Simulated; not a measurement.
# Ta2O5, BLYP with spin-orbit coupling: a self-consistent calculation at fixed positions

Program: an electronic-structure code (development build), plane waves with its own PAW datasets. The cell is strained, with displaced atoms. It was generated, and needn't be a real material.

## Input

Lengths are in Å, energies in eV and positions fractional. Keys for the starting density, mixing and convergence are left out.

```yaml
crystal:
  lattice:
    - [2.55068577, 2.36584987, -0.05145152]
    - [2.59111261, -2.4108028, 0.01609828]
    - [1.83666133, 0.0642051, -5.53461476]
  atoms:
    - { symbol: Ta, position: [0.20240851, 0.2372147, 0.73678519] }
    - { symbol: Ta, position: [0.78663216, 0.79362017, 0.26559161] }
    - { symbol: O, position: [0.32631424, 0.02145999, 0.05525441] }
    - { symbol: O, position: [0.98038665, 0.67772096, 0.92188201] }
    - { symbol: O, position: [0.75631937, 0.39973078, 0.66846611] }
    - { symbol: O, position: [0.59870449, 0.2336586, 0.33070739] }
    - { symbol: O, position: [0.2243014, 0.78761358, 0.50488523] }
kpoints:
  mp_grid: { grid: [5, 5, 3], shift: [0.0, 0.0, 0.0] }
magnetization:
  noncollinear: true
  spin_orbit: true
scf:
  occupations: { method: fermi_dirac }
hamiltonian:
  pseudopotentials: { kind: paw_fr }
  xc: blyp
basis:
  ecutwfc: 420
```

## Result

- Free energy: -22806.3448 eV per cell, -3258.0493 eV per atom (its zero depends on the PAW datasets)
- Energy extrapolated to zero smearing: -22806.3441 eV per cell
- Valence electrons: 56
- k-points at the start of the run: 38
- Spin: spinor wavefunctions, with every site's spin moment under 0.01 μB

Electrons near each atom are the smooth valence density's integral over a sphere (radii in Å: Ta 1.40, O 0.95). The spheres may overlap, only waves up to 11 Å⁻¹ are summed, and the values aren't ionic charges.

| Atom | Electrons |
|---|---|
| Ta 1 | 12.23 |
| Ta 2 | 12.00 |
| O 3 | 5.83 |
| O 4 | 5.83 |
| O 5 | 6.05 |
| O 6 | 6.01 |
| O 7 | 5.86 |

Long-wave Fourier components of the smooth valence density, as its integral over the cell times exp(-iG·r), in electrons:

| h k l | d, Å | Re | Im |
|---|---|---|---|
| 0 0 1 | 5.520 | -2.59 | 0.93 |
| 0 1 0 | 3.453 | 2.97 | 0.50 |
| 1 0 0 | 3.366 | 3.38 | -0.72 |
| 0 1 1 | 3.246 | 12.4 | -5.51 |
| 1 0 1 | 3.245 | 12.9 | 4.42 |
| 0 0 2 | 2.760 | -6.00 | 0.70 |
| 0 1 -1 | 2.687 | -4.91 | 8.65 |
| 1 0 -1 | 2.606 | -5.19 | -8.28 |
| 1 1 1 | 2.551 | -1.69 | -0.17 |
| 1 0 2 | 2.445 | -2.83 | -8.22 |
| 1 1 0 | 2.434 | -5.21 | 0.48 |
| 0 1 2 | 2.414 | -0.93 | 8.13 |
| 1 -1 0 | 2.387 | -1.40 | -13.2 |
| 1 -1 1 | 2.215 | 2.44 | -2.46 |

This state isn't known to be the ground state.
